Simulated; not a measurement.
# Cm2As2, r2SCAN: a self-consistent calculation at fixed positions

Program: an electronic-structure code (development build), plane waves with its own PAW datasets. The cell matches entry 1008976 of the Crystallography Open Database, at 1.012 times its volume per atom.

## Input

Lengths are in Å, energies in eV and positions fractional. Keys for the starting density, mixing and convergence are left out.

```yaml
crystal:
  lattice:
    - [0.0, 2.96197488, 2.96197488]
    - [5.92394975, 0.0, 5.92394975]
    - [2.96197488, 2.96197488, 0.0]
  atoms:
    - { symbol: Cm, position: [0.5, 0.25, 0.5], spin: 7.0 }
    - { symbol: Cm, position: [0.5, 0.75, 0.5], spin: 7.0 }
    - { symbol: As, position: [0.0, 0.0, 0.0] }
    - { symbol: As, position: [0.0, 0.5, 0.0] }
kpoints:
  mp_grid: { grid: [5, 3, 5], shift: [0.0, 0.0, 0.0] }
magnetization:
  spin_polarized: true
scf:
  occupations: { method: fermi_dirac }
  lower_state_search: "off"
hamiltonian:
  pseudopotentials: { kind: paw }
  xc: r2scan
basis:
  ecutwfc: 500
```

## Result

- Free energy: -42134.4082 eV per cell, -10533.6021 eV per atom (its zero depends on the PAW datasets)
- Energy extrapolated to zero smearing: -42134.4007 eV per cell
- Valence electrons: 66
- k-points at the start of the run: 24
- Spin: collinear
- Total spin moment of the cell: about 14.0 μB

Electrons near each atom are the smooth valence density's integral over a sphere (radii in Å: Cm 1.40, As 1.40). The spheres may overlap, only waves up to 11 Å⁻¹ are summed, and the values aren't ionic charges. The spin moments are the program's own, from other spheres that don't overlap.

| Atom | Electrons | Spin moment, μB |
|---|---|---|
| Cm 1 | 15.28 | 6.80 |
| Cm 2 | 15.28 | 6.80 |
| As 3 | 14.32 | -0.11 |
| As 4 | 14.32 | -0.11 |

Long-wave Fourier components of the smooth valence density, as its integral over the cell times exp(-iG·r), in electrons:

| h k l | d, Å | Re | Im |
|---|---|---|---|
| 1 2 1 | 3.420 | 0.51 | 0.00 |
| 0 0 1 | 3.420 | 0.51 | 0.00 |
| 1 0 0 | 3.420 | 0.51 | 0.00 |
| 0 2 0 | 3.420 | 0.50 | 0.00 |
| 0 2 1 | 2.962 | 38.9 | 0.00 |
| 1 0 1 | 2.962 | 38.9 | 0.00 |
| 1 2 0 | 2.962 | 38.9 | 0.00 |
| 1 2 2 | 2.094 | 26.8 | 0.00 |
| 2 2 1 | 2.094 | 26.8 | 0.00 |
| 1 0 -1 | 2.094 | 26.8 | 0.00 |
| 1 4 1 | 2.094 | 26.8 | 0.00 |
| 1 -2 0 | 2.094 | 26.8 | 0.00 |
| 0 2 -1 | 2.094 | 26.8 | 0.00 |
| 2 2 2 | 1.786 | 3.71 | 0.00 |

This state isn't known to be the ground state. An open f shell has many self-consistent states, and a run often ends in a higher one.
